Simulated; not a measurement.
# Cu2Bi4O8, RPBE: a self-consistent calculation at fixed positions

Program: an electronic-structure code (development build), plane waves with its own PAW datasets. The cell is disordered. It was generated, and needn't be a real material.

## Input

Lengths are in Å, energies in eV and positions fractional. Keys for the starting density, mixing and convergence are left out.

```yaml
crystal:
  lattice:
    - [5.675427, 0.279722, -1.288449]
    - [-1.479909, 5.888483, -1.33009]
    - [-1.115252, -0.718186, 6.74189]
  atoms:
    - { symbol: Cu, position: [0.533561, 0.249699, 0.27013] }
    - { symbol: Cu, position: [0.456658, 0.047016, 0.652744] }
    - { symbol: Bi, position: [0.905283, 0.401069, 0.733212] }
    - { symbol: Bi, position: [0.633291, 0.751409, 0.917566] }
    - { symbol: Bi, position: [0.20701, 0.821173, 0.157918] }
    - { symbol: Bi, position: [0.01716, 0.538532, 0.37765] }
    - { symbol: O, position: [0.229744, 0.107158, 0.881033] }
    - { symbol: O, position: [0.455964, 0.616808, 0.400012] }
    - { symbol: O, position: [0.684918, 0.873809, 0.315081] }
    - { symbol: O, position: [0.222793, 0.41449, 0.09373] }
    - { symbol: O, position: [0.402916, 0.405777, 0.559749] }
    - { symbol: O, position: [0.799653, 0.813589, 0.595837] }
    - { symbol: O, position: [0.500647, 0.381569, 0.969273] }
    - { symbol: O, position: [0.181195, 0.776779, 0.779239] }
kpoints:
  mp_grid: { grid: [4, 3, 3], shift: [0.0, 0.0, 0.5] }
magnetization:
  spin_polarized: false
scf:
  occupations: { method: gaussian, width: 0.0243 }
  lower_state_search: "off"
hamiltonian:
  pseudopotentials: { kind: paw }
  xc: rpbe
basis:
  ecutwfc: 420
```

## Result

- Free energy: -67435.9462 eV per cell, -4816.8533 eV per atom (its zero depends on the PAW datasets)
- Energy extrapolated to zero smearing: -67435.9448 eV per cell
- Valence electrons: 146
- k-points at the start of the run: 19
- Spin: not polarised

Electrons near each atom are the smooth valence density's integral over a sphere (radii in Å: Cu 1.40, Bi 1.40, O 0.95). The spheres may overlap, only waves up to 11 Å⁻¹ are summed, and the values aren't ionic charges.

| Atom | Electrons |
|---|---|
| Cu 1 | 18.21 |
| Cu 2 | 18.05 |
| Bi 3 | 12.66 |
| Bi 4 | 12.66 |
| Bi 5 | 12.76 |
| Bi 6 | 12.67 |
| O 7 | 5.31 |
| O 8 | 5.37 |
| O 9 | 5.38 |
| O 10 | 5.44 |
| O 11 | 5.43 |
| O 12 | 5.31 |
| O 13 | 5.38 |
| O 14 | 5.48 |

Long-wave Fourier components of the smooth valence density, as its integral over the cell times exp(-iG·r), in electrons:

| h k l | d, Å | Re | Im |
|---|---|---|---|
| 0 0 1 | 5.947 | -6.29 | 0.49 |
| 0 1 0 | 5.759 | -5.83 | 1.45 |
| 1 0 -1 | 5.196 | 7.56 | -11.3 |
| 1 0 0 | 5.187 | -28.5 | -8.30 |
| 0 1 -1 | 5.142 | 3.12 | -5.29 |
| 1 -1 0 | 4.511 | -18.9 | -21.7 |
| 1 1 -1 | 3.929 | -14.2 | 6.69 |
| 1 -1 -1 | 3.790 | 17.0 | 3.19 |
| 0 1 1 | 3.557 | -1.83 | 15.6 |
| 1 -1 1 | 3.426 | 9.70 | 0.05 |
| 1 1 0 | 3.420 | -21.0 | 13.8 |
| 1 0 -2 | 3.271 | 14.3 | -6.24 |
| 1 0 1 | 3.264 | 0.61 | -2.77 |
| 1 1 -2 | 3.153 | -7.29 | -4.65 |

This state isn't known to be the ground state.
